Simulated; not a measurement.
# SeHo, PBE: a self-consistent calculation at fixed positions

Program: an electronic-structure code (development build), plane waves with its own PAW datasets. The cell is a known structure type with other elements put in, then strained and with its atoms displaced. It was generated, and needn't be a real material.

## Input

Lengths are in Å, energies in eV and positions fractional. Keys for the starting density, mixing and convergence are left out.

```yaml
crystal:
  lattice:
    - [0.076375, 2.838635, 2.860499]
    - [2.789205, -0.007931, 2.944804]
    - [2.799373, 2.933109, -0.018099]
  atoms:
    - { symbol: Se, position: [0.494675, 0.519587, 0.490886] }
    - { symbol: Ho, position: [0.001721, 0.988908, 0.997834] }
kpoints:
  mp_grid: { grid: [6, 5, 5], shift: [0.0, 0.5, 0.5] }
magnetization:
  spin_polarized: false
scf:
  occupations: { method: fermi_dirac }
  lower_state_search: "off"
hamiltonian:
  pseudopotentials: { kind: paw }
  xc: pbe
basis:
  ecutwfc: 420
```

## Result

- Free energy: -16789.9644 eV per cell, -8394.9822 eV per atom (its zero depends on the PAW datasets)
- Energy extrapolated to zero smearing: -16789.6347 eV per cell
- Valence electrons: 37
- k-points at the start of the run: 76
- Spin: not polarised

Electrons near each atom are the smooth valence density's integral over a sphere (radii in Å: Se 1.40, Ho 1.40). The spheres may overlap, only waves up to 11 Å⁻¹ are summed, and the values aren't ionic charges.

| Atom | Electrons |
|---|---|
| Se 1 | 15.25 |
| Ho 2 | 19.03 |

Long-wave Fourier components of the smooth valence density, as its integral over the cell times exp(-iG·r), in electrons:

| h k l | d, Å | Re | Im |
|---|---|---|---|
| 0 0 1 | 3.336 | 2.90 | -0.47 |
| 0 1 0 | 3.319 | 2.93 | 2.45 |
| 1 1 1 | 3.313 | 2.84 | 1.43 |
| 1 0 0 | 3.193 | 2.82 | -0.54 |
| 1 1 0 | 2.910 | 24.0 | -0.18 |
| 1 0 1 | 2.887 | 23.9 | 1.00 |
| 0 1 1 | 2.755 | 23.0 | 0.38 |
| 0 1 -1 | 2.087 | 17.9 | -0.90 |
| 1 1 2 | 2.025 | 17.4 | 1.01 |
| 1 2 1 | 2.025 | 17.2 | 0.14 |
| 2 1 1 | 2.014 | 17.3 | 0.60 |
| 1 0 -1 | 1.977 | 17.0 | -0.41 |
| 1 -1 0 | 1.963 | 16.7 | 0.45 |
| 1 2 0 | 1.768 | 1.34 | 2.47 |

This state isn't known to be the ground state.
